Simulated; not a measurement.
# Sb3Ti2Cu, a composed functional: a self-consistent calculation at fixed positions

Program: an electronic-structure code (development build), plane waves with its own PAW datasets. The cell matches entry 1526687 of the Crystallography Open Database, at 1.000 times its volume per atom.

## Input

Lengths are in Å, energies in eV and positions fractional. Keys for the starting density, mixing and convergence are left out.

```yaml
crystal:
  lattice:
    - [3.924253, 0.0, 0.0]
    - [0.0, 3.924253, 0.0]
    - [0.0, 0.0, 8.645498]
  atoms:
    - { symbol: Sb, position: [0.0, 0.5, 0.3835] }
    - { symbol: Sb, position: [0.5, 0.0, 0.6165] }
    - { symbol: Ti, position: [0.0, 0.5, 0.7315] }
    - { symbol: Ti, position: [0.5, 0.0, 0.2685] }
    - { symbol: Sb, position: [0.5, 0.5, 0.0] }
    - { symbol: Cu, position: [0.0, 0.0, 0.0] }
kpoints:
  mp_grid: { grid: [3, 3, 2], shift: [0, 0, 0] }
magnetization:
  spin_polarized: false
scf:
  occupations: { method: fermi_dirac, width: 0.0323 }
hamiltonian:
  pseudopotentials: { kind: paw }
  xc:
    exchange: pbe
    correlation: pbe
    exx: { coeff: 0.324, omega: 0.14 }
basis:
  ecutwfc: 420
```

## Result

The hybrid ran on the mesh above. Its free energy and density were then corrected to a 5×5×2 mesh, by adding the change that a PBE run showed between the two meshes.

- Free energy: -31093.1166 eV per cell, -5182.1861 eV per atom (its zero depends on the PAW datasets)
- Valence electrons: 88
- k-points at the start of the run: 6
- Spin: not polarised

Electrons near each atom are the smooth valence density's integral over a sphere (radii in Å: Sb 1.40, Ti 1.40, Cu 1.40). The spheres may overlap, only waves up to 11 Å⁻¹ are summed, and the values aren't ionic charges.

| Atom | Electrons |
|---|---|
| Sb 1 | 13.12 |
| Sb 2 | 13.12 |
| Ti 3 | 10.55 |
| Ti 4 | 10.55 |
| Sb 5 | 13.14 |
| Cu 6 | 18.42 |

Long-wave Fourier components of the smooth valence density, as its integral over the cell times exp(-iG·r), in electrons:

| h k l | d, Å | Re | Im |
|---|---|---|---|
| 0 0 1 | 8.646 | 8.95 | 0.00 |
| 0 0 2 | 4.323 | 12.6 | 0.00 |
| 0 1 0 | 3.924 | 5.27 | 0.00 |
| 1 0 0 | 3.924 | 5.27 | 0.00 |
| 0 1 1 | 3.573 | 5.51 | -2.59 |
| 0 1 -1 | 3.573 | 5.51 | 2.59 |
| 1 0 1 | 3.573 | 5.51 | 2.59 |
| 1 0 -1 | 3.573 | 5.51 | -2.59 |
| 0 1 2 | 2.906 | 5.85 | -13.9 |
| 0 1 -2 | 2.906 | 5.85 | 13.9 |
| 1 0 2 | 2.906 | 5.85 | 13.9 |
| 1 0 -2 | 2.906 | 5.85 | -13.9 |
| 0 0 3 | 2.882 | 37.9 | 0.00 |
| 1 1 0 | 2.775 | -7.54 | 0.00 |

This state isn't known to be the ground state.
